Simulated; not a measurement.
# S8Cu4Cd2Ge2, r2SCAN: a self-consistent calculation at fixed positions

Program: an electronic-structure code (development build), plane waves with its own PAW datasets. The cell is a crystal's, with a point defect. It was generated, and needn't be a real material.

## Input

Lengths are in Å, energies in eV and positions fractional. Keys for the starting density, mixing and convergence are left out.

```yaml
crystal:
  lattice:
    - [7.542351, -0.000907, 0.102161]
    - [-0.000773, 6.768956, 0.059653]
    - [0.08366, 0.057323, 6.351029]
  atoms:
    - { symbol: S, position: [0.231892, 0.346541, 0.352027] }
    - { symbol: S, position: [0.270147, 0.650065, 0.873379] }
    - { symbol: S, position: [0.772502, 0.343559, 0.357821] }
    - { symbol: Cu, position: [0.732596, 0.646167, 0.864161] }
    - { symbol: S, position: [0.994294, 0.194798, 0.840527] }
    - { symbol: S, position: [0.49742, 0.810281, 0.334759] }
    - { symbol: S, position: [0.252162, 0.323506, 0.001153] }
    - { symbol: Cu, position: [0.258204, 0.668586, 0.502947] }
    - { symbol: Cu, position: [0.754408, 0.318023, 0.996536] }
    - { symbol: Cu, position: [0.755069, 0.671754, 0.494619] }
    - { symbol: S, position: [0.986838, 0.844309, 0.402451] }
    - { symbol: S, position: [0.505148, 0.139349, 0.909385] }
    - { symbol: Cd, position: [0.990739, 0.841475, 0.996934] }
    - { symbol: Cd, position: [0.503031, 0.16471, 0.496752] }
    - { symbol: Ge, position: [0.001925, 0.184274, 0.485639] }
    - { symbol: Ge, position: [0.507651, 0.82645, 0.98414] }
kpoints:
  mp_grid: { grid: [3, 3, 3], shift: [0.0, 0.5, 0.0] }
magnetization:
  spin_polarized: false
scf:
  occupations: { method: fermi_dirac, width: 0.0402 }
  lower_state_search: "off"
hamiltonian:
  pseudopotentials: { kind: paw }
  xc: r2scan
basis:
  ecutwfc: 500
```

## Result

- Free energy: -58912.7124 eV per cell, -3682.0445 eV per atom (its zero depends on the PAW datasets)
- Energy extrapolated to zero smearing: -58912.6924 eV per cell
- Valence electrons: 192
- k-points at the start of the run: 14
- Spin: not polarised

Electrons near each atom are the smooth valence density's integral over a sphere (radii in Å: S 1.32, Cu 1.40, Cd 1.40, Ge 1.40). The spheres may overlap, only waves up to 11 Å⁻¹ are summed, and the values aren't ionic charges.

| Atom | Electrons |
|---|---|
| S 1 | 5.49 |
| S 2 | 5.39 |
| S 3 | 5.49 |
| Cu 4 | 18.64 |
| S 5 | 5.47 |
| S 6 | 5.46 |
| S 7 | 5.34 |
| Cu 8 | 18.55 |
| Cu 9 | 18.71 |
| Cu 10 | 18.64 |
| S 11 | 5.45 |
| S 12 | 5.48 |
| Cd 13 | 18.73 |
| Cd 14 | 18.69 |
| Ge 15 | 13.30 |
| Ge 16 | 13.41 |

Long-wave Fourier components of the smooth valence density, as the integral over the cell of the density times exp(-iG·r), in electrons:

| h k l | d, Å | Re | Im |
|---|---|---|---|
| 1 0 0 | 7.540 | -1.24 | 28.3 |
| 0 1 0 | 6.768 | -6.53 | 20.2 |
| 0 0 1 | 6.349 | -3.41 | 9.01 |
| 1 -1 0 | 5.038 | -0.24 | -13.9 |
| 1 1 0 | 5.035 | 0.56 | -8.57 |
| 1 0 1 | 4.922 | -3.42 | 20.3 |
| 1 0 -1 | 4.794 | 15.4 | 23.5 |
| 0 1 1 | 4.672 | -6.17 | 0.56 |
| 0 1 -1 | 4.590 | 12.8 | 11.8 |
| 1 1 1 | 4.006 | 16.3 | -16.2 |
| 1 -1 1 | 3.955 | 6.08 | -1.71 |
| 1 -1 -1 | 3.938 | -2.96 | -15.4 |
| 1 1 -1 | 3.887 | 2.97 | -5.17 |
| 2 0 0 | 3.770 | -10.9 | 1.91 |

This state isn't known to be the ground state.
